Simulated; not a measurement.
# Sb4Se4, PBE: a self-consistent calculation at fixed positions

Program: an electronic-structure code (development build), plane waves with its own PAW datasets. The cell is a known structure type with other elements put in, at an estimated volume. It was generated, and needn't be a real material.

## Input

Lengths are in Å, energies in eV and positions fractional. Keys for the starting density, mixing and convergence are left out.

```yaml
crystal:
  lattice:
    - [4.761249, 0.0, 0.0]
    - [0.0, 4.152504, 0.0]
    - [0.0, 0.0, 11.729194]
  atoms:
    - { symbol: Sb, position: [0.106, 0.25, 0.879] }
    - { symbol: Sb, position: [0.394, 0.25, 0.379] }
    - { symbol: Sb, position: [0.606, 0.75, 0.621] }
    - { symbol: Sb, position: [0.894, 0.75, 0.121] }
    - { symbol: Se, position: [0.503, 0.25, 0.148] }
    - { symbol: Se, position: [0.997, 0.25, 0.648] }
    - { symbol: Se, position: [0.003, 0.75, 0.352] }
    - { symbol: Se, position: [0.497, 0.75, 0.852] }
kpoints:
  mp_grid: { grid: [4, 4, 2], shift: [0.0, 0.0, 0.5] }
magnetization:
  spin_polarized: false
scf:
  occupations: { method: fermi_dirac, width: 0.0317 }
  lower_state_search: "off"
hamiltonian:
  pseudopotentials: { kind: paw }
  xc: pbe
basis:
  ecutwfc: 420
```

## Result

- Free energy: -47813.9232 eV per cell, -5976.7404 eV per atom (its zero depends on the PAW datasets)
- Energy extrapolated to zero smearing: -47813.9134 eV per cell
- Valence electrons: 124
- k-points at the start of the run: 9
- Spin: not polarised

Electrons near each atom are the smooth valence density's integral over a sphere (radii in Å: Sb 1.40, Se 1.40). The spheres may overlap, only waves up to 11 Å⁻¹ are summed, and the values aren't ionic charges.

| Atom | Electrons |
|---|---|
| Sb 1 | 12.89 |
| Sb 2 | 12.89 |
| Sb 3 | 12.89 |
| Sb 4 | 12.89 |
| Se 5 | 14.86 |
| Se 6 | 14.86 |
| Se 7 | 14.86 |
| Se 8 | 14.86 |

Long-wave Fourier components of the smooth valence density, as its integral over the cell times exp(-iG·r), in electrons:

| h k l | d, Å | Re | Im |
|---|---|---|---|
| 0 0 2 | 5.865 | -13.6 | 0.00 |
| 1 0 1 | 4.412 | -5.63 | 0.00 |
| 1 0 -1 | 4.412 | -5.63 | 0.00 |
| 1 0 2 | 3.696 | 26.1 | 0.00 |
| 1 0 -2 | 3.696 | -26.1 | 0.00 |
| 0 1 2 | 3.389 | -6.21 | 0.00 |
| 0 1 -2 | 3.389 | 6.21 | 0.00 |
| 1 1 0 | 3.130 | -21.6 | 0.00 |
| 1 -1 0 | 3.130 | 21.6 | 0.00 |
| 1 1 1 | 3.024 | 54.2 | 0.00 |
| 1 1 -1 | 3.024 | -54.2 | 0.00 |
| 1 -1 1 | 3.024 | -54.2 | 0.00 |
| 1 -1 -1 | 3.024 | 54.2 | 0.00 |
| 1 0 3 | 3.022 | 22.8 | 0.00 |

This state isn't known to be the ground state.
